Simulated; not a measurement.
# MgLa, a composed functional: a self-consistent calculation at fixed positions

Program: an electronic-structure code (development build), plane waves with its own PAW datasets. The cell is a known structure type with other elements put in, then strained and with its atoms displaced. It was generated, and needn't be a real material.

## Input

Lengths are in Å, energies in eV and positions fractional. Keys for the starting density, mixing and convergence are left out.

```yaml
crystal:
  lattice:
    - [4.017997, 0.001491, -0.001416]
    - [0.001491, 4.018164, 0.000778]
    - [-0.001416, 0.000778, 4.017059]
  atoms:
    - { symbol: Mg, position: [0.496552, 0.581513, 0.586378] }
    - { symbol: La, position: [0.073082, 0.96461, 0.029831] }
kpoints:
  mp_grid: { grid: [3, 3, 3], shift: [0, 0, 0] }
magnetization:
  spin_polarized: false
scf:
  occupations: { method: fermi_dirac }
hamiltonian:
  pseudopotentials: { kind: paw }
  xc:
    exchange: pbe
    correlation: pbe
    exx: { coeff: 0.443, omega: 0.25 }
basis:
  ecutwfc: 420
```

## Result

The hybrid ran on the mesh above. Its free energy and density were then corrected to a 5×5×5 mesh, by adding the change that a PBE run showed between the two meshes.

- Free energy: -8182.1063 eV per cell, -4091.0531 eV per atom (its zero depends on the PAW datasets)
- Valence electrons: 21
- k-points at the start of the run: 14
- Spin: not polarised

Electrons near each atom are the smooth valence density's integral over a sphere (radii in Å: Mg 1.40, La 1.40). The spheres may overlap, only waves up to 11 Å⁻¹ are summed, and the values aren't ionic charges.

| Atom | Electrons |
|---|---|
| Mg 1 | 8.94 |
| La 2 | 8.15 |

Long-wave Fourier components of the smooth valence density, as its integral over the cell times exp(-iG·r), in electrons:

| h k l | d, Å | Re | Im |
|---|---|---|---|
| 0 1 0 | 4.018 | -1.24 | 5.25 |
| 1 0 0 | 4.018 | -2.75 | -2.80 |
| 0 0 1 | 4.017 | -1.08 | 3.06 |
| 1 1 0 | 2.842 | 9.53 | -4.08 |
| 1 0 -1 | 2.842 | 9.17 | 2.76 |
| 0 1 1 | 2.841 | 6.89 | -5.88 |
| 0 1 -1 | 2.840 | 10.1 | 1.61 |
| 1 -1 0 | 2.840 | 8.65 | 1.31 |
| 1 0 1 | 2.840 | 8.77 | -5.53 |
| 1 1 -1 | 2.321 | -3.85 | -0.44 |
| 1 1 1 | 2.320 | -1.03 | 4.35 |
| 1 -1 -1 | 2.320 | -0.81 | -6.54 |
| 1 -1 1 | 2.318 | -4.67 | -1.73 |
| 0 2 0 | 2.009 | 4.34 | -4.31 |

This state isn't known to be the ground state.
